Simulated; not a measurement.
# Pd3B, r2SCAN: a self-consistent calculation at fixed positions

Program: an electronic-structure code (development build), plane waves with its own PAW datasets. The cell is a known structure type with other elements put in, at an estimated volume. It was generated, and needn't be a real material.

## Input

Lengths are in Å, energies in eV and positions fractional. Keys for the starting density, mixing and convergence are left out.

```yaml
crystal:
  lattice:
    - [3.635048, 0.0, 0.0]
    - [0.0, 3.635048, 0.0]
    - [0.0, 0.0, 3.322451]
  atoms:
    - { symbol: Pd, position: [0.0, 0.5, 0.5] }
    - { symbol: Pd, position: [0.5, 0.0, 0.5] }
    - { symbol: B, position: [0.0, 0.0, 0.0] }
    - { symbol: Pd, position: [0.5, 0.5, 0.0] }
kpoints:
  mp_grid: { grid: [5, 5, 5], shift: [0.5, 0.5, 0.5] }
magnetization:
  spin_polarized: false
scf:
  occupations: { method: fermi_dirac }
  lower_state_search: "off"
hamiltonian:
  pseudopotentials: { kind: paw }
  xc: r2scan
basis:
  ecutwfc: 500
```

## Result

- Free energy: -21110.8021 eV per cell, -5277.7005 eV per atom (its zero depends on the PAW datasets)
- Energy extrapolated to zero smearing: -21110.7648 eV per cell
- Valence electrons: 57
- k-points at the start of the run: 18
- Spin: not polarised

Electrons near each atom are the smooth valence density's integral over a sphere (radii in Å: Pd 1.40, B 1.15). The spheres may overlap, only waves up to 11 Å⁻¹ are summed, and the values aren't ionic charges.

| Atom | Electrons |
|---|---|
| Pd 1 | 18.00 |
| Pd 2 | 18.00 |
| B 3 | 2.54 |
| Pd 4 | 18.12 |

Long-wave Fourier components of the smooth valence density, as its integral over the cell times exp(-iG·r), in electrons:

| h k l | d, Å | Re | Im |
|---|---|---|---|
| 0 1 0 | 3.635 | -11.6 | 0.00 |
| 1 0 0 | 3.635 | -11.6 | 0.00 |
| 0 0 1 | 3.322 | -11.1 | 0.00 |
| 1 1 0 | 2.570 | -9.21 | 0.00 |
| 1 -1 0 | 2.570 | -9.21 | 0.00 |
| 0 1 1 | 2.452 | -8.86 | 0.00 |
| 0 1 -1 | 2.452 | -8.86 | 0.00 |
| 1 0 1 | 2.452 | -8.86 | 0.00 |
| 1 0 -1 | 2.452 | -8.86 | 0.00 |
| 1 1 1 | 2.033 | 23.2 | 0.00 |
| 1 1 -1 | 2.033 | 23.2 | 0.00 |
| 1 -1 1 | 2.033 | 23.2 | 0.00 |
| 1 -1 -1 | 2.033 | 23.2 | 0.00 |
| 0 2 0 | 1.817 | 19.2 | 0.00 |

This state isn't known to be the ground state.
